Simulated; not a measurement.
# Rb2KF6V, RPBE: a self-consistent calculation at fixed positions

Program: an electronic-structure code (development build), plane waves with its own PAW datasets. The cell is strained, with displaced atoms. It was generated, and needn't be a real material.

## Input

Lengths are in Å, energies in eV and positions fractional. Keys for the starting density, mixing and convergence are left out.

```yaml
crystal:
  lattice:
    - [0.092599, 4.23698, 4.394372]
    - [4.28727, 0.044916, 4.442056]
    - [4.361731, 4.359124, -0.029545]
  atoms:
    - { symbol: Rb, position: [0.236631, 0.210333, 0.287674] }
    - { symbol: Rb, position: [0.730866, 0.786993, 0.728229] }
    - { symbol: K, position: [0.516666, 0.481532, 0.486368] }
    - { symbol: F, position: [0.781858, 0.261917, 0.21827] }
    - { symbol: F, position: [0.21425, 0.796305, 0.20179] }
    - { symbol: F, position: [0.263061, 0.723984, 0.774611] }
    - { symbol: F, position: [0.739621, 0.24333, 0.795312] }
    - { symbol: F, position: [0.222248, 0.206755, 0.788418] }
    - { symbol: F, position: [0.790326, 0.779468, 0.195064] }
    - { symbol: V, position: [0.005535, 0.981258, 0.991439] }
kpoints:
  mp_grid: { grid: [4, 4, 4], shift: [0.0, 0.0, 0.0] }
magnetization:
  spin_polarized: false
scf:
  occupations: { method: fermi_dirac, width: 0.0241 }
  lower_state_search: "off"
hamiltonian:
  pseudopotentials: { kind: paw }
  xc: rpbe
basis:
  ecutwfc: 420
```

## Result

- Free energy: -15878.8391 eV per cell, -1587.8839 eV per atom (its zero depends on the PAW datasets)
- Energy extrapolated to zero smearing: -15878.8017 eV per cell
- Valence electrons: 82
- k-points at the start of the run: 36
- Spin: not polarised

Electrons near each atom are the smooth valence density's integral over a sphere (radii in Å: Rb 1.40, K 1.40, F 0.96, V 1.40). The spheres may overlap, only waves up to 11 Å⁻¹ are summed, and the values aren't ionic charges.

| Atom | Electrons |
|---|---|
| Rb 1 | 7.48 |
| Rb 2 | 7.48 |
| K 3 | 8.16 |
| F 4 | 6.74 |
| F 5 | 6.78 |
| F 6 | 6.73 |
| F 7 | 6.74 |
| F 8 | 6.74 |
| F 9 | 6.76 |
| V 10 | 13.08 |

Long-wave Fourier components of the smooth valence density, as its integral over the cell times exp(-iG·r), in electrons:

| h k l | d, Å | Re | Im |
|---|---|---|---|
| 0 0 1 | 5.085 | 11.0 | 0.42 |
| 1 1 1 | 5.040 | 7.60 | 0.90 |
| 0 1 0 | 4.965 | 10.1 | 0.14 |
| 1 0 0 | 4.894 | 7.85 | 0.29 |
| 1 1 0 | 4.432 | 18.8 | -1.41 |
| 0 1 1 | 4.276 | 16.8 | 2.40 |
| 1 0 1 | 4.273 | 18.5 | -3.67 |
| 0 1 -1 | 3.104 | 12.6 | 2.81 |
| 1 2 1 | 3.084 | 11.2 | 2.05 |
| 1 1 2 | 3.083 | 12.1 | 4.04 |
| 1 0 -1 | 3.070 | 12.1 | 3.73 |
| 2 1 1 | 3.049 | 11.9 | -2.23 |
| 1 -1 0 | 2.965 | 10.8 | -3.33 |
| 1 1 -1 | 2.675 | 6.28 | 0.99 |

This state isn't known to be the ground state.
